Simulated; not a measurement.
# W4Te8, r2SCAN: a self-consistent calculation at fixed positions

Program: an electronic-structure code (development build), plane waves with its own PAW datasets. The cell is a slab in vacuum. It was generated, and needn't be a real material.

## Input

Lengths are in Å, energies in eV and positions fractional. Keys for the starting density, mixing and convergence are left out.

```yaml
crystal:
  lattice:
    - [14.859684, 0.0, 0.0]
    - [-0.003178, -3.543478, 0.0]
    - [0.0, 0.0, 21.50734225]
  atoms:
    - { symbol: W, position: [0.019258, 0.996912, 0.41883264] }
    - { symbol: W, position: [0.596517, 0.458453, 0.53445515] }
    - { symbol: W, position: [0.102893, 0.457943, 0.51322286] }
    - { symbol: W, position: [0.54319, 0.972837, 0.43336375] }
    - { symbol: Te, position: [0.25412, 0.459612, 0.58707078] }
    - { symbol: Te, position: [0.732782, 0.931035, 0.56941738] }
    - { symbol: Te, position: [0.460906, 0.962198, 0.54199991] }
    - { symbol: Te, position: [0.924417, 0.475649, 0.48561275] }
    - { symbol: Te, position: [0.408798, 0.494666, 0.39521387] }
    - { symbol: Te, position: [0.05433, 0.943251, 0.60478613] }
    - { symbol: Te, position: [0.193455, 0.969825, 0.44912544] }
    - { symbol: Te, position: [0.675341, 0.489616, 0.4230107] }
kpoints:
  mp_grid: { grid: [2, 5, 1], shift: [0.5, 0.5, 0.0] }
magnetization:
  spin_polarized: false
scf:
  occupations: { method: fermi_dirac }
  lower_state_search: "off"
hamiltonian:
  pseudopotentials: { kind: paw }
  xc: r2scan
efield:
  axis: 3
  dipole_correction: true
  amplitude: -0.288
basis:
  ecutwfc: 500
```

## Result

- Free energy: -97542.3410 eV per cell, -8128.5284 eV per atom (its zero depends on the PAW datasets)
- Energy extrapolated to zero smearing: -97542.2167 eV per cell
- Valence electrons: 184
- k-points at the start of the run: 5
- Spin: not polarised

Electrons near each atom are the smooth valence density's integral over a sphere (radii in Å: W 1.40, Te 1.40). The spheres may overlap, only waves up to 11 Å⁻¹ are summed, and the values aren't ionic charges.

| Atom | Electrons |
|---|---|
| W 1 | 12.30 |
| W 2 | 12.40 |
| W 3 | 12.54 |
| W 4 | 12.44 |
| Te 5 | 14.00 |
| Te 6 | 14.12 |
| Te 7 | 14.27 |
| Te 8 | 14.23 |
| Te 9 | 14.11 |
| Te 10 | 14.12 |
| Te 11 | 14.32 |
| Te 12 | 14.30 |

Long-wave Fourier components of the smooth valence density, as its integral over the cell times exp(-iG·r), in electrons:

| h k l | d, Å | Re | Im |
|---|---|---|---|
| 0 0 1 | 21.507 | -165 | -2.78 |
| 1 0 0 | 14.860 | -3.36 | -9.61 |
| 1 0 1 | 12.226 | 5.47 | 16.5 |
| 1 0 -1 | 12.226 | 0.04 | -2.88 |
| 0 0 2 | 10.754 | 114 | 4.67 |
| 1 0 2 | 8.712 | -4.89 | -12.7 |
| 1 0 -2 | 8.712 | 2.99 | 12.4 |
| 2 0 0 | 7.430 | 20.5 | -33.8 |
| 0 0 3 | 7.169 | -51.4 | -5.04 |
| 2 0 1 | 7.023 | -13.8 | 22.1 |
| 2 0 -1 | 7.023 | -23.6 | 40.4 |
| 1 0 3 | 6.457 | 0.85 | -0.68 |
| 1 0 -3 | 6.457 | -4.86 | -12.5 |
| 2 0 2 | 6.113 | 8.22 | -9.14 |

This state isn't known to be the ground state.
